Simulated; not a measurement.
# Au6S8P2, PBE: a self-consistent calculation at fixed positions

Program: an electronic-structure code (development build), plane waves with its own PAW datasets. The cell is a known structure type with other elements put in, then strained and with its atoms displaced. It was generated, and needn't be a real material.

## Input

Lengths are in Å, energies in eV and positions fractional. Keys for the starting density, mixing and convergence are left out.

```yaml
crystal:
  lattice:
    - [6.718478, 0.105372, -0.061159]
    - [0.121194, 7.622671, 0.030583]
    - [-0.058508, 0.025438, 6.464374]
  atoms:
    - { symbol: Au, position: [0.142477, 0.959443, 0.455358] }
    - { symbol: Au, position: [0.817095, 0.504451, 0.01215] }
    - { symbol: S, position: [0.341068, 0.249423, 0.346643] }
    - { symbol: S, position: [0.582357, 0.24353, 0.901507] }
    - { symbol: S, position: [0.696402, 0.761688, 0.905033] }
    - { symbol: S, position: [0.307005, 0.749155, 0.334238] }
    - { symbol: P, position: [0.788524, 0.053762, 0.994469] }
    - { symbol: P, position: [0.201023, 0.506269, 0.481314] }
    - { symbol: Au, position: [0.302474, 0.243686, 0.026941] }
    - { symbol: Au, position: [0.679787, 0.258413, 0.503364] }
    - { symbol: Au, position: [0.665191, 0.737836, 0.471197] }
    - { symbol: Au, position: [0.376314, 0.774642, 0.034133] }
    - { symbol: S, position: [0.817752, 0.004592, 0.415409] }
    - { symbol: S, position: [0.158161, 0.484968, 0.899265] }
    - { symbol: S, position: [0.108486, 0.008819, 0.845202] }
    - { symbol: S, position: [0.892859, 0.495368, 0.344828] }
kpoints:
  mp_grid: { grid: [3, 3, 3], shift: [0.5, 0.0, 0.0] }
magnetization:
  spin_polarized: false
scf:
  occupations: { method: fermi_dirac }
  lower_state_search: "off"
hamiltonian:
  pseudopotentials: { kind: paw }
  xc: pbe
basis:
  ecutwfc: 420
```

## Result

- Free energy: -87615.3060 eV per cell, -5475.9566 eV per atom (its zero depends on the PAW datasets)
- Energy extrapolated to zero smearing: -87615.1811 eV per cell
- Valence electrons: 172
- k-points at the start of the run: 14
- Spin: not polarised

Electrons near each atom are the smooth valence density's integral over a sphere (radii in Å: Au 1.40, S 1.32, P 1.39). The spheres may overlap, only waves up to 11 Å⁻¹ are summed, and the values aren't ionic charges.

| Atom | Electrons |
|---|---|
| Au 1 | 18.25 |
| Au 2 | 18.17 |
| S 3 | 5.71 |
| S 4 | 5.90 |
| S 5 | 5.56 |
| S 6 | 6.34 |
| P 7 | 4.52 |
| P 8 | 4.47 |
| Au 9 | 18.64 |
| Au 10 | 17.97 |
| Au 11 | 17.84 |
| Au 12 | 18.22 |
| S 13 | 5.74 |
| S 14 | 5.46 |
| S 15 | 5.25 |
| S 16 | 5.59 |

Long-wave Fourier components of the smooth valence density, as its integral over the cell times exp(-iG·r), in electrons:

| h k l | d, Å | Re | Im |
|---|---|---|---|
| 0 1 0 | 7.620 | 0.97 | 2.41 |
| 1 0 0 | 6.715 | -11.6 | 3.02 |
| 0 0 1 | 6.463 | 2.80 | -17.6 |
| 1 1 0 | 5.119 | -0.26 | -23.7 |
| 1 -1 0 | 4.960 | 2.24 | -19.2 |
| 0 1 1 | 4.949 | -15.3 | -4.70 |
| 0 1 -1 | 4.909 | -26.2 | -4.23 |
| 1 0 -1 | 4.700 | 0.43 | -22.4 |
| 1 0 1 | 4.615 | -12.7 | -18.3 |
| 1 1 -1 | 4.029 | -16.4 | -10.1 |
| 1 1 1 | 3.997 | -30.8 | -7.52 |
| 1 -1 -1 | 3.972 | -4.62 | 1.34 |
| 1 -1 1 | 3.900 | -8.55 | 3.04 |
| 0 2 0 | 3.810 | -24.2 | 7.14 |

This state isn't known to be the ground state.
